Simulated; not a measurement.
# Ba4Cd4As6, r2SCAN: a self-consistent calculation at fixed positions

Program: an electronic-structure code (development build), plane waves with its own PAW datasets. The cell is strained, with displaced atoms. It was generated, and needn't be a real material.

## Input

Lengths are in Å, energies in eV and positions fractional. Keys for the starting density, mixing and convergence are left out.

```yaml
crystal:
  lattice:
    - [-0.005751, 4.569364, 0.008501]
    - [8.511435, -2.295551, 0.01077]
    - [-1.01056, 2.266856, -10.231777]
  atoms:
    - { symbol: Ba, position: [0.276259, 0.875027, 0.326987] }
    - { symbol: Ba, position: [0.724816, 0.115794, 0.662036] }
    - { symbol: Ba, position: [0.391485, 0.734618, 0.944604] }
    - { symbol: Ba, position: [0.613397, 0.264634, 0.049481] }
    - { symbol: Cd, position: [0.032601, 0.751556, 0.680267] }
    - { symbol: Cd, position: [0.956975, 0.236555, 0.308929] }
    - { symbol: Cd, position: [0.412275, 0.483342, 0.649916] }
    - { symbol: Cd, position: [0.59549, 0.505158, 0.354926] }
    - { symbol: As, position: [0.107244, 0.03566, 0.887546] }
    - { symbol: As, position: [0.924895, 0.967299, 0.118662] }
    - { symbol: As, position: [0.163612, 0.509615, 0.191998] }
    - { symbol: As, position: [0.835534, 0.488031, 0.799263] }
    - { symbol: As, position: [0.369572, 0.22474, 0.458262] }
    - { symbol: As, position: [0.632802, 0.770813, 0.543096] }
kpoints:
  mp_grid: { grid: [4, 2, 2], shift: [0.5, 0.5, 0.5] }
magnetization:
  spin_polarized: false
scf:
  occupations: { method: fermi_dirac, width: 0.0108 }
  lower_state_search: "off"
hamiltonian:
  pseudopotentials: { kind: paw }
  xc: r2scan
basis:
  ecutwfc: 500
```

## Result

- Free energy: -86131.1749 eV per cell, -6152.2268 eV per atom (its zero depends on the PAW datasets)
- Energy extrapolated to zero smearing: -86131.1749 eV per cell
- Valence electrons: 210
- k-points at the start of the run: 8
- Spin: not polarised

Electrons near each atom are the smooth valence density's integral over a sphere (radii in Å: Ba 1.40, Cd 1.40, As 1.40). The spheres may overlap, only waves up to 11 Å⁻¹ are summed, and the values aren't ionic charges.

| Atom | Electrons |
|---|---|
| Ba 1 | 7.39 |
| Ba 2 | 7.39 |
| Ba 3 | 7.36 |
| Ba 4 | 7.37 |
| Cd 5 | 18.79 |
| Cd 6 | 18.76 |
| Cd 7 | 18.74 |
| Cd 8 | 18.72 |
| As 9 | 14.07 |
| As 10 | 14.09 |
| As 11 | 14.09 |
| As 12 | 14.13 |
| As 13 | 14.15 |
| As 14 | 14.17 |

Long-wave Fourier components of the smooth valence density, as its integral over the cell times exp(-iG·r), in electrons:

| h k l | d, Å | Re | Im |
|---|---|---|---|
| 0 0 1 | 10.234 | -26.7 | -0.20 |
| 0 1 0 | 8.466 | -21.6 | -1.36 |
| 0 1 -1 | 6.869 | 50.2 | 1.58 |
| 0 1 1 | 6.226 | -7.09 | -2.84 |
| 0 0 2 | 5.117 | -24.4 | -2.81 |
| 0 1 -2 | 4.587 | 1.99 | -0.02 |
| 1 0 0 | 4.336 | 10.3 | -0.08 |
| 1 -1 1 | 4.336 | 8.72 | 1.46 |
| 1 -1 0 | 4.296 | 31.0 | -3.64 |
| 1 0 1 | 4.284 | 29.9 | -5.35 |
| 0 2 0 | 4.233 | 12.6 | -0.80 |
| 0 1 2 | 4.198 | 54.0 | 1.97 |
| 0 2 -1 | 4.057 | 24.5 | -0.15 |
| 0 2 1 | 3.781 | 33.7 | 0.15 |

This state isn't known to be the ground state.
